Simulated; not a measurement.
# GdTaSr2O6, PBE +U: a self-consistent calculation at fixed positions

Program: an electronic-structure code (development build), plane waves with its own PAW datasets. The cell is a known structure type with other elements put in, at an estimated volume. It was generated, and needn't be a real material.

## Input

Lengths are in Å, energies in eV and positions fractional. Keys for the starting density, mixing and convergence are left out.

```yaml
crystal:
  lattice:
    - [0.0, 4.30256606, 4.30256606]
    - [4.30256606, 0.0, 4.30256606]
    - [4.30256606, 4.30256606, 0.0]
  atoms:
    - { symbol: Gd, position: [0.0, 0.0, 0.0], spin: 7.0 }
    - { symbol: Ta, position: [0.5, 0.5, 0.5] }
    - { symbol: Sr, position: [0.25, 0.25, 0.25] }
    - { symbol: Sr, position: [0.75, 0.75, 0.75] }
    - { symbol: O, position: [0.731257344, 0.268742656, 0.268742656] }
    - { symbol: O, position: [0.268742656, 0.731257344, 0.731257344] }
    - { symbol: O, position: [0.268742656, 0.731257344, 0.268742656] }
    - { symbol: O, position: [0.731257344, 0.268742656, 0.731257344] }
    - { symbol: O, position: [0.268742656, 0.268742656, 0.731257344] }
    - { symbol: O, position: [0.731257344, 0.731257344, 0.268742656] }
kpoints:
  mp_grid: { grid: [4, 4, 4], shift: [0.0, 0.0, 0.0] }
magnetization:
  spin_polarized: true
scf:
  occupations: { method: fermi_dirac }
hamiltonian:
  pseudopotentials: { kind: paw }
  xc: pbe
  hubbard:
    projectors: all-electron-ortho-atomic
    sites: [{ species: Gd, l: f, u_eff: 5.21 }]
basis:
  ecutwfc: 420
```

## Result

- Free energy: -29772.8257 eV per cell, -2977.2826 eV per atom (its zero depends on the PAW datasets)
- Energy extrapolated to zero smearing: -29772.8257 eV per cell
- Valence electrons: 87
- k-points at the start of the run: 8
- Spin: collinear
- Total spin moment of the cell: about 7.0 μB

Electrons near each atom are the smooth valence density's integral over a sphere (radii in Å: Gd 1.40, Ta 1.40, Sr 1.40, O 0.95). The spheres may overlap, only waves up to 11 Å⁻¹ are summed, and the values aren't ionic charges. The spin moments are the program's own, from other spheres that don't overlap.

| Atom | Electrons | Spin moment, μB |
|---|---|---|
| Gd 1 | 15.83 | 6.85 |
| Ta 2 | 11.89 | 0.00 |
| Sr 3 | 7.90 | 0.00 |
| Sr 4 | 7.90 | 0.00 |
| O 5 | 5.70 | -0.01 |
| O 6 | 5.70 | -0.01 |
| O 7 | 5.70 | -0.01 |
| O 8 | 5.70 | -0.01 |
| O 9 | 5.70 | -0.01 |
| O 10 | 5.70 | -0.01 |

Eigenvalues of the Hubbard occupation matrices (spin up; spin down):

- Gd 1 4f: 1.00 1.00 1.00 1.00 1.00 1.00 1.00; 0.00 0.01 0.01 0.01 0.01 0.01 0.01

Long-wave Fourier components of the smooth valence density, as the integral over the cell of the density times exp(-iG·r), in electrons:

| h k l | d, Å | Re | Im |
|---|---|---|---|
| 0 0 1 | 4.968 | 0.67 | 0.00 |
| 0 1 0 | 4.968 | 0.67 | 0.00 |
| 1 0 0 | 4.968 | 0.67 | 0.00 |
| 1 1 1 | 4.968 | 0.67 | 0.00 |
| 0 1 1 | 4.303 | 20.3 | 0.00 |
| 1 0 1 | 4.303 | 20.3 | 0.00 |
| 1 1 0 | 4.303 | 20.3 | 0.00 |
| 0 1 -1 | 3.042 | 17.7 | 0.00 |
| 1 0 -1 | 3.042 | 17.7 | 0.00 |
| 1 1 2 | 3.042 | 17.7 | 0.00 |
| 1 2 1 | 3.042 | 17.7 | 0.00 |
| 1 -1 0 | 3.042 | 17.7 | 0.00 |
| 2 1 1 | 3.042 | 17.7 | 0.00 |
| 0 1 2 | 2.595 | 4.68 | 0.00 |

This state isn't known to be the ground state.
